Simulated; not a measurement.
# Sr2VO3, PBEsol +U with spin-orbit coupling: a self-consistent calculation at fixed positions

Program: an electronic-structure code (development build), plane waves with its own PAW datasets. The cell is a crystal's, with a point defect. It was generated, and needn't be a real material.

## Input

Lengths are in Å, energies in eV and positions fractional. Keys for the starting density, mixing and convergence are left out.

```yaml
crystal:
  lattice:
    - [0.017891, 3.869572, 0.00592]
    - [3.931752, 0.017891, -0.028142]
    - [2.021018, 1.934014, -6.320936]
  atoms:
    - { symbol: Sr, position: [0.345186, 0.345734, 0.284911] }
    - { symbol: Sr, position: [0.641989, 0.686273, 0.708338] }
    - { symbol: V, position: [0.05573, 0.034702, 0.971733], spin: 2, spin_axis: [0.29238, 0.2798, -0.91445] }
    - { symbol: O, position: [0.000473, 0.51445, 0.976635] }
    - { symbol: O, position: [0.148539, 0.167774, 0.680736] }
    - { symbol: O, position: [0.819765, 0.847611, 0.318446] }
kpoints:
  mp_grid: { grid: [5, 5, 3], shift: [0.0, 0.5, 0.0] }
magnetization:
  noncollinear: true
  spin_orbit: true
scf:
  occupations: { method: fermi_dirac }
hamiltonian:
  pseudopotentials: { kind: paw_fr }
  xc: pbesol
  hubbard:
    projectors: all-electron-ortho-atomic
    sites: [{ species: V, l: d, u_eff: 6.48 }]
basis:
  ecutwfc: 420
```

## Result

- Free energy: -11556.3543 eV per cell, -1926.0591 eV per atom (its zero depends on the PAW datasets)
- Energy extrapolated to zero smearing: -11556.3542 eV per cell
- Valence electrons: 51
- k-points at the start of the run: 75
- Spin: spinor wavefunctions
- Total spin moment of the cell: about (0.4, 0.4, -2.9) μB

Electrons near each atom are the smooth valence density's integral over a sphere (radii in Å: Sr 1.40, V 1.40, O 0.95). The spheres may overlap, only waves up to 11 Å⁻¹ are summed, and the values aren't ionic charges. The spin moments are the program's own, under a smooth weight round each atom that overlaps its neighbours', so an atom can show some of a neighbour's spin and they needn't add up to the total.

| Atom | Electrons | Spin moment (x, y, z), μB |
|---|---|---|
| Sr 1 | 8.06 | 0.00, 0.00, -0.02 |
| Sr 2 | 8.13 | 0.01, 0.01, -0.04 |
| V 3 | 12.78 | 0.29, 0.32, -2.17 |
| O 4 | 5.74 | 0.03, 0.03, -0.18 |
| O 5 | 5.69 | 0.02, 0.02, -0.13 |
| O 6 | 5.58 | 0.01, 0.01, -0.04 |

Eigenvalues of the Hubbard occupation matrices (spin and orbital together):

- V 3 3d: 0.03 0.04 0.05 0.09 0.12 0.20 0.26 0.81 0.98 0.98

Long-wave Fourier components of the smooth valence density, as its integral over the cell times exp(-iG·r), in electrons:

| h k l | d, Å | Re | Im |
|---|---|---|---|
| 0 0 1 | 6.309 | 8.26 | 2.75 |
| 0 1 1 | 3.769 | 1.33 | -0.27 |
| 0 1 0 | 3.738 | 4.08 | -1.27 |
| 1 0 0 | 3.703 | 12.3 | -2.98 |
| 1 0 1 | 3.696 | 12.7 | -0.78 |
| 0 0 2 | 3.155 | -2.31 | 3.99 |
| 0 1 2 | 2.893 | 2.28 | 0.16 |
| 1 0 -1 | 2.852 | 10.6 | -5.40 |
| 0 1 -1 | 2.852 | 2.86 | -2.68 |
| 1 0 2 | 2.843 | 11.4 | 1.03 |
| 1 1 1 | 2.771 | 19.8 | -3.10 |
| 1 -1 0 | 2.745 | 20.1 | 1.01 |
| 1 1 2 | 2.544 | -0.26 | -2.49 |
| 1 1 0 | 2.529 | -4.53 | -3.60 |

This state isn't known to be the ground state.
